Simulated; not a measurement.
# Be4Lu2, PBE: a self-consistent calculation at fixed positions

Program: an electronic-structure code (development build), plane waves with its own PAW datasets. The cell is a known structure type with other elements put in, then strained and with its atoms displaced. It was generated, and needn't be a real material.

## Input

Lengths are in Å, energies in eV and positions fractional. Keys for the starting density, mixing and convergence are left out.

```yaml
crystal:
  lattice:
    - [-0.003675, 3.542781, 3.636456]
    - [3.349626, 0.060102, 3.57268]
    - [3.26377, 3.393148, 0.145958]
  atoms:
    - { symbol: Be, position: [0.633716, 0.630238, 0.594357] }
    - { symbol: Be, position: [0.136161, 0.600991, 0.624971] }
    - { symbol: Be, position: [0.630899, 0.632191, 0.123128] }
    - { symbol: Be, position: [0.618157, 0.123565, 0.633749] }
    - { symbol: Lu, position: [0.989232, 0.003139, 0.01055] }
    - { symbol: Lu, position: [0.269445, 0.234863, 0.26412] }
kpoints:
  mp_grid: { grid: [5, 5, 5], shift: [0.0, 0.0, 0.0] }
magnetization:
  spin_polarized: false
scf:
  occupations: { method: fermi_dirac }
  lower_state_search: "off"
hamiltonian:
  pseudopotentials: { kind: paw }
  xc: pbe
basis:
  ecutwfc: 420
```

## Result

- Free energy: -29835.2675 eV per cell, -4972.5446 eV per atom (its zero depends on the PAW datasets)
- Energy extrapolated to zero smearing: -29835.2226 eV per cell
- Valence electrons: 58
- k-points at the start of the run: 63
- Spin: not polarised

Electrons near each atom are the smooth valence density's integral over a sphere (radii in Å: Be 1.31, Lu 1.40). The spheres may overlap, only waves up to 11 Å⁻¹ are summed, and the values aren't ionic charges.

| Atom | Electrons |
|---|---|
| Be 1 | 2.01 |
| Be 2 | 1.98 |
| Be 3 | 1.99 |
| Be 4 | 2.01 |
| Lu 5 | 23.17 |
| Lu 6 | 23.19 |

Long-wave Fourier components of the smooth valence density, as its integral over the cell times exp(-iG·r), in electrons:

| h k l | d, Å | Re | Im |
|---|---|---|---|
| 1 0 0 | 4.031 | 15.8 | -16.9 |
| 1 1 1 | 4.022 | 20.5 | 17.9 |
| 0 1 0 | 3.941 | 20.0 | -18.6 |
| 0 0 1 | 3.807 | 16.1 | -19.3 |
| 1 1 0 | 3.526 | -0.34 | 1.42 |
| 1 0 1 | 3.432 | 0.62 | 3.91 |
| 0 1 1 | 3.307 | 0.29 | -1.68 |
| 2 1 1 | 2.538 | 30.3 | -2.92 |
| 1 2 1 | 2.443 | 29.8 | -0.86 |
| 1 -1 0 | 2.415 | 29.2 | -1.83 |
| 0 1 -1 | 2.388 | 29.0 | 3.33 |
| 1 0 -1 | 2.382 | 29.1 | 1.44 |
| 1 1 2 | 2.349 | 28.6 | -4.21 |
| 2 2 1 | 2.154 | 11.8 | -13.1 |

This state isn't known to be the ground state.
